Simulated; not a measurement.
# Os, LDA with spin-orbit coupling: a self-consistent calculation at fixed positions

Program: an electronic-structure code (development build), plane waves with its own PAW datasets. The cell is a known structure type with other elements put in, at an estimated volume. It was generated, and needn't be a real material.

## Input

Lengths are in Å, energies in eV and positions fractional. Keys for the starting density, mixing and convergence are left out.

```yaml
crystal:
  lattice:
    - [-1.601554, 1.601554, 1.601554]
    - [1.601554, -1.601554, 1.601554]
    - [1.601554, 1.601554, -1.601554]
  atoms:
    - { symbol: Os, position: [0.0, 0.0, 0.0] }
kpoints:
  mp_grid: { grid: [8, 8, 8], shift: [0.0, 0.0, 0.0] }
magnetization:
  noncollinear: true
  spin_orbit: true
scf:
  occupations: { method: fermi_dirac }
hamiltonian:
  pseudopotentials: { kind: paw_fr }
  xc: lda
basis:
  ecutwfc: 420
```

## Result

- Free energy: -11145.4318 eV per cell, -11145.4318 eV per atom (its zero depends on the PAW datasets)
- Energy extrapolated to zero smearing: -11145.4065 eV per cell
- Valence electrons: 16
- k-points at the start of the run: 29
- Spin: spinor wavefunctions, with every site's spin moment under 0.01 μB

Electrons near each atom are the smooth valence density's integral over a sphere (radii in Å: Os 1.40). The spheres may overlap, only waves up to 11 Å⁻¹ are summed, and the values aren't ionic charges.

| Atom | Electrons |
|---|---|
| Os 1 | 14.72 |

Long-wave Fourier components of the smooth valence density, as its integral over the cell times exp(-iG·r), in electrons:

| h k l | d, Å | Re | Im |
|---|---|---|---|
| 0 0 1 | 2.265 | 6.26 | 0.00 |
| 0 1 0 | 2.265 | 6.26 | 0.00 |
| 0 1 -1 | 2.265 | 6.26 | 0.00 |
| 1 0 0 | 2.265 | 6.26 | 0.00 |
| 1 0 -1 | 2.265 | 6.26 | 0.00 |
| 1 -1 0 | 2.265 | 6.26 | 0.00 |
| 1 1 -1 | 1.602 | 3.09 | 0.00 |
| 1 -1 1 | 1.602 | 3.09 | 0.00 |
| 1 -1 -1 | 1.602 | 3.09 | 0.00 |
| 0 2 -1 | 1.308 | 1.63 | 0.00 |
| 1 1 0 | 1.308 | 1.63 | 0.00 |
| 1 1 -2 | 1.308 | 1.63 | 0.00 |
| 2 0 -1 | 1.308 | 1.63 | 0.00 |
| 2 -1 -1 | 1.308 | 1.63 | 0.00 |

This state isn't known to be the ground state.
